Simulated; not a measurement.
# Pb4I3F4, a composed functional: a self-consistent calculation at fixed positions

Program: an electronic-structure code (development build), plane waves with its own PAW datasets. The cell is a crystal's, with a point defect. It was generated, and needn't be a real material.

## Input

Lengths are in Å, energies in eV and positions fractional. Keys for the starting density, mixing and convergence are left out.

```yaml
crystal:
  lattice:
    - [8.314815, -0.020466, 0.00072]
    - [-0.010233, 4.13552, 0.074113]
    - [0.000747, 0.153913, 8.441413]
  atoms:
    - { symbol: Pb, position: [0.141094, 0.352282, 0.179699] }
    - { symbol: Pb, position: [0.620958, 0.269231, 0.173113] }
    - { symbol: Pb, position: [0.384687, 0.758561, 0.834537] }
    - { symbol: Pb, position: [0.858998, 0.763641, 0.849648] }
    - { symbol: I, position: [0.13505, 0.203467, 0.684459] }
    - { symbol: I, position: [0.378141, 0.818358, 0.340216] }
    - { symbol: I, position: [0.866325, 0.723475, 0.298587] }
    - { symbol: F, position: [0.323117, 0.263023, 0.915629] }
    - { symbol: F, position: [0.869542, 0.213254, 0.020723] }
    - { symbol: F, position: [0.105913, 0.723702, 0.977965] }
    - { symbol: F, position: [0.582218, 0.781773, 0.981373] }
kpoints:
  mp_grid: { grid: [2, 4, 2], shift: [0.5, 0.0, 0.5] }
magnetization:
  spin_polarized: false
scf:
  occupations: { method: fermi_dirac, width: 0.104 }
  lower_state_search: "off"
hamiltonian:
  pseudopotentials: { kind: paw }
  xc:
    exchange: { pbe: { weight: 1.0, kappa: 0.529, mu: 0.2404 } }
    correlation: { pbe: { weight: 1.0, beta: 0.0796 } }
basis:
  ecutwfc: 420
```

## Result

- Free energy: -73444.7492 eV per cell, -6676.7954 eV per atom (its zero depends on the PAW datasets)
- Energy extrapolated to zero smearing: -73444.6650 eV per cell
- Valence electrons: 135
- k-points at the start of the run: 8
- Spin: not polarised

Electrons near each atom are the smooth valence density's integral over a sphere (radii in Å: Pb 1.40, I 1.40, F 0.96). The spheres may overlap, only waves up to 11 Å⁻¹ are summed, and the values aren't ionic charges.

| Atom | Electrons |
|---|---|
| Pb 1 | 11.89 |
| Pb 2 | 11.90 |
| Pb 3 | 12.06 |
| Pb 4 | 11.81 |
| I 5 | 15.15 |
| I 6 | 15.12 |
| I 7 | 15.15 |
| F 8 | 6.73 |
| F 9 | 6.67 |
| F 10 | 6.69 |
| F 11 | 6.73 |

Long-wave Fourier components of the smooth valence density, as its integral over the cell times exp(-iG·r), in electrons:

| h k l | d, Å | Re | Im |
|---|---|---|---|
| 0 0 1 | 8.437 | 31.6 | -11.0 |
| 1 0 0 | 8.315 | 8.08 | -12.7 |
| 1 0 1 | 5.923 | 13.5 | 12.5 |
| 1 0 -1 | 5.921 | -14.8 | 0.92 |
| 0 0 2 | 4.219 | -23.1 | 18.5 |
| 2 0 0 | 4.157 | -4.17 | 12.4 |
| 0 1 0 | 4.133 | 2.38 | 13.7 |
| 0 1 1 | 3.766 | -2.33 | 5.82 |
| 1 0 2 | 3.763 | -4.26 | -6.90 |
| 1 0 -2 | 3.762 | -4.72 | 16.8 |
| 2 0 1 | 3.730 | 1.82 | -5.36 |
| 2 0 -1 | 3.729 | -0.65 | -3.28 |
| 1 -1 0 | 3.709 | 4.82 | 7.29 |
| 1 1 0 | 3.694 | -16.2 | -9.70 |

This state isn't known to be the ground state.
